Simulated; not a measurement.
# FeSc3C4, a composed functional: a self-consistent calculation at fixed positions

Program: an electronic-structure code (development build), plane waves with its own PAW datasets. The cell is disordered. It was generated, and needn't be a real material.

## Input

Lengths are in Å, energies in eV and positions fractional. Keys for the starting density, mixing and convergence are left out.

```yaml
crystal:
  lattice:
    - [5.522416, -0.574898, -0.215584]
    - [-0.173951, 3.764368, 0.198219]
    - [0.509342, -0.111154, 4.5535]
  atoms:
    - { symbol: Fe, position: [0.415149, 0.104544, 0.902003] }
    - { symbol: Sc, position: [0.826832, 0.823371, 0.021313] }
    - { symbol: Sc, position: [0.553094, 0.64181, 0.550342] }
    - { symbol: Sc, position: [0.078663, 0.293596, 0.385503] }
    - { symbol: C, position: [0.016749, 0.381877, 0.859543] }
    - { symbol: C, position: [0.650947, 0.275677, 0.201994] }
    - { symbol: C, position: [0.191377, 0.829507, 0.628531] }
    - { symbol: C, position: [0.273067, 0.83518, 0.265713] }
kpoints:
  mp_grid: { grid: [4, 5, 4], shift: [0.5, 0.0, 0.5] }
magnetization:
  spin_polarized: false
scf:
  occupations: { method: fermi_dirac, width: 0.0222 }
  lower_state_search: "off"
hamiltonian:
  pseudopotentials: { kind: paw }
  xc:
    exchange: { pbe: { weight: 1.0, kappa: 1.155, mu: 0.1748 } }
    correlation: { pbe: { weight: 1.0, beta: 0.0564 } }
basis:
  ecutwfc: 420
```

## Result

- Free energy: -11840.1836 eV per cell, -1480.0229 eV per atom (its zero depends on the PAW datasets)
- Energy extrapolated to zero smearing: -11840.1784 eV per cell
- Valence electrons: 65
- k-points at the start of the run: 40
- Spin: not polarised

Electrons near each atom are the smooth valence density's integral over a sphere (radii in Å: Fe 1.40, Sc 1.40, C 1.06). The spheres may overlap, only waves up to 11 Å⁻¹ are summed, and the values aren't ionic charges.

| Atom | Electrons |
|---|---|
| Fe 1 | 16.19 |
| Sc 2 | 10.04 |
| Sc 3 | 10.00 |
| Sc 4 | 10.12 |
| C 5 | 3.52 |
| C 6 | 3.66 |
| C 7 | 3.78 |
| C 8 | 3.80 |

Long-wave Fourier components of the smooth valence density, as its integral over the cell times exp(-iG·r), in electrons:

| h k l | d, Å | Re | Im |
|---|---|---|---|
| 1 0 0 | 5.476 | -6.60 | -4.74 |
| 0 0 1 | 4.568 | 5.76 | 2.36 |
| 0 1 0 | 3.728 | 6.93 | -2.38 |
| 1 0 1 | 3.652 | -0.05 | -4.26 |
| 1 0 -1 | 3.379 | -6.11 | 11.9 |
| 1 -1 0 | 3.328 | 2.05 | -3.69 |
| 0 1 1 | 2.938 | 11.8 | 0.24 |
| 1 1 0 | 2.883 | -12.5 | -5.99 |
| 0 1 -1 | 2.841 | 13.8 | -6.73 |
| 2 0 0 | 2.738 | 7.64 | 2.47 |
| 1 -1 1 | 2.712 | 2.86 | -14.9 |
| 1 -1 -1 | 2.668 | -9.51 | -12.5 |
| 1 1 1 | 2.517 | -12.6 | 7.74 |
| 2 0 1 | 2.434 | -9.58 | 23.1 |

This state isn't known to be the ground state.
